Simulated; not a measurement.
# CrRb2F6, r2SCAN +U: a self-consistent calculation at fixed positions

Program: an electronic-structure code (development build), plane waves with its own PAW datasets. The cell matches entry 1541454 of the Crystallography Open Database, at 1.043 times its volume per atom.

## Input

Lengths are in Å, energies in eV and positions fractional. Keys for the starting density, mixing and convergence are left out.

```yaml
crystal:
  lattice:
    - [0.0, 4.322106, 4.322106]
    - [4.322106, 0.0, 4.322106]
    - [4.322106, 4.322106, 0.0]
  atoms:
    - { symbol: Cr, position: [0.0, 0.0, 0.0], spin: 3.0 }
    - { symbol: Rb, position: [0.25, 0.25, 0.25] }
    - { symbol: Rb, position: [0.75, 0.75, 0.75] }
    - { symbol: F, position: [0.798, 0.202, 0.202] }
    - { symbol: F, position: [0.202, 0.798, 0.202] }
    - { symbol: F, position: [0.202, 0.798, 0.798] }
    - { symbol: F, position: [0.798, 0.202, 0.798] }
    - { symbol: F, position: [0.202, 0.202, 0.798] }
    - { symbol: F, position: [0.798, 0.798, 0.202] }
kpoints:
  mp_grid: { grid: [4, 4, 4], shift: [0.0, 0.0, 0.0] }
magnetization:
  spin_polarized: true
scf:
  occupations: { method: cold, width: 0.0509 }
hamiltonian:
  pseudopotentials: { kind: paw }
  xc: r2scan
  hubbard:
    projectors: atomic
    sites: [{ species: Cr, l: d, u_eff: 3.08 }]
    double_counting: amf
basis:
  ecutwfc: 500
```

## Result

- Free energy: -14806.9859 eV per cell, -1645.2207 eV per atom (its zero depends on the PAW datasets)
- Energy extrapolated to zero smearing: -14806.9859 eV per cell
- Valence electrons: 74
- k-points at the start of the run: 36 (the crystal's symmetry wasn't imposed)
- Spin: collinear
- Total spin moment of the cell: about 2.0 μB

Electrons near each atom are the smooth valence density's integral over a sphere (radii in Å: Cr 1.40, Rb 1.40, F 0.96). The spheres may overlap, only waves up to 11 Å⁻¹ are summed, and the values aren't ionic charges. The spin moments are the program's own, from other spheres that don't overlap.

| Atom | Electrons | Spin moment, μB |
|---|---|---|
| Cr 1 | 16.71 | 1.44 |
| Rb 2 | 7.44 | 0.00 |
| Rb 3 | 7.44 | 0.00 |
| F 4 | 6.80 | 0.04 |
| F 5 | 6.80 | 0.04 |
| F 6 | 6.80 | 0.04 |
| F 7 | 6.80 | 0.04 |
| F 8 | 6.80 | 0.04 |
| F 9 | 6.80 | 0.04 |

Eigenvalues of the Hubbard occupation matrices (spin up; spin down):

- Cr 1 3d: 0.35 0.49 0.49 0.97 0.97; 0.30 0.30 0.36 0.49 0.49

Long-wave Fourier components of the smooth valence density, as its integral over the cell times exp(-iG·r), in electrons:

| h k l | d, Å | Re | Im |
|---|---|---|---|
| 0 0 1 | 4.991 | 23.0 | 0.00 |
| 0 1 0 | 4.991 | 23.0 | 0.00 |
| 1 0 0 | 4.991 | 23.0 | 0.00 |
| 1 1 1 | 4.991 | 23.1 | 0.00 |
| 0 1 1 | 4.322 | 14.0 | 0.00 |
| 1 0 1 | 4.322 | 14.0 | 0.00 |
| 1 1 0 | 4.322 | 14.0 | 0.00 |
| 0 1 -1 | 3.056 | 10.5 | 0.00 |
| 1 0 -1 | 3.056 | 10.5 | 0.00 |
| 1 1 2 | 3.056 | 10.6 | 0.00 |
| 1 2 1 | 3.056 | 10.6 | 0.00 |
| 1 -1 0 | 3.056 | 10.5 | 0.00 |
| 2 1 1 | 3.056 | 10.6 | 0.00 |
| 0 1 2 | 2.606 | 6.30 | 0.00 |

This state isn't known to be the ground state.
